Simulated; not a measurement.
# O4In2Ag2Bi, a composed functional: a self-consistent calculation at fixed positions

Program: an electronic-structure code (development build), plane waves with its own PAW datasets. The cell is a crystal's, with a point defect. It was generated, and needn't be a real material.

## Input

Lengths are in Å, energies in eV and positions fractional. Keys for the starting density, mixing and convergence are left out.

```yaml
crystal:
  lattice:
    - [1.827834, 3.161678, -0.001508]
    - [-1.856792, 3.178397, 0.000359]
    - [-0.007065, -0.002511, 13.894652]
  atoms:
    - { symbol: O, position: [0.348429, 0.313794, 0.077034] }
    - { symbol: O, position: [0.716579, 0.657221, 0.57235] }
    - { symbol: O, position: [0.423902, 0.254287, 0.41638] }
    - { symbol: O, position: [0.63398, 0.763308, 0.928319] }
    - { symbol: In, position: [0.916124, 0.097464, 0.005386] }
    - { symbol: In, position: [0.055434, 0.940105, 0.501378] }
    - { symbol: Ag, position: [0.306765, 0.305963, 0.252143] }
    - { symbol: Ag, position: [0.744751, 0.625221, 0.753521] }
    - { symbol: Bi, position: [0.605651, 0.688633, 0.398007] }
kpoints:
  mp_grid: { grid: [3, 3, 1], shift: [0, 0, 0] }
magnetization:
  spin_polarized: false
scf:
  occupations: { method: fermi_dirac }
hamiltonian:
  pseudopotentials: { kind: paw }
  xc: { exchange: pbe, correlation: pbe, exx: { coeff: 0.307 } }
basis:
  ecutwfc: 420
```

## Result

The hybrid ran on the mesh above. Its free energy and density were then corrected to a 6×6×2 mesh, by adding the change that a PBE run showed between the two meshes.

- Free energy: -41043.4886 eV per cell, -4560.3876 eV per atom (its zero depends on the PAW datasets)
- Valence electrons: 103
- k-points at the start of the run: 5
- Spin: not polarised

Electrons near each atom are the smooth valence density's integral over a sphere (radii in Å: O 0.95, In 1.40, Ag 1.40, Bi 1.40). The spheres may overlap, only waves up to 11 Å⁻¹ are summed, and the values aren't ionic charges.

| Atom | Electrons |
|---|---|
| O 1 | 5.59 |
| O 2 | 5.60 |
| O 3 | 6.04 |
| O 4 | 5.53 |
| In 5 | 11.24 |
| In 6 | 11.95 |
| Ag 7 | 17.95 |
| Ag 8 | 17.75 |
| Bi 9 | 13.81 |

Long-wave Fourier components of the smooth valence density, as its integral over the cell times exp(-iG·r), in electrons:

| h k l | d, Å | Re | Im |
|---|---|---|---|
| 0 0 1 | 13.895 | -11.2 | -9.52 |
| 0 0 2 | 6.947 | 4.96 | 13.0 |
| 0 0 3 | 4.631 | 4.10 | -11.3 |
| 0 0 4 | 3.474 | 30.1 | 1.31 |
| 0 1 0 | 3.198 | -7.46 | 2.85 |
| 1 0 0 | 3.173 | -8.36 | 9.24 |
| 1 1 0 | 3.170 | -17.2 | -7.54 |
| 0 1 1 | 3.117 | -22.4 | -15.2 |
| 0 1 -1 | 3.116 | 27.6 | -9.06 |
| 1 0 -1 | 3.094 | 31.9 | -8.67 |
| 1 0 1 | 3.093 | -24.5 | 9.71 |
| 1 1 -1 | 3.091 | -18.9 | 4.36 |
| 1 1 1 | 3.090 | 20.4 | 6.62 |
| 0 1 2 | 2.906 | 15.5 | 3.64 |

This state isn't known to be the ground state.
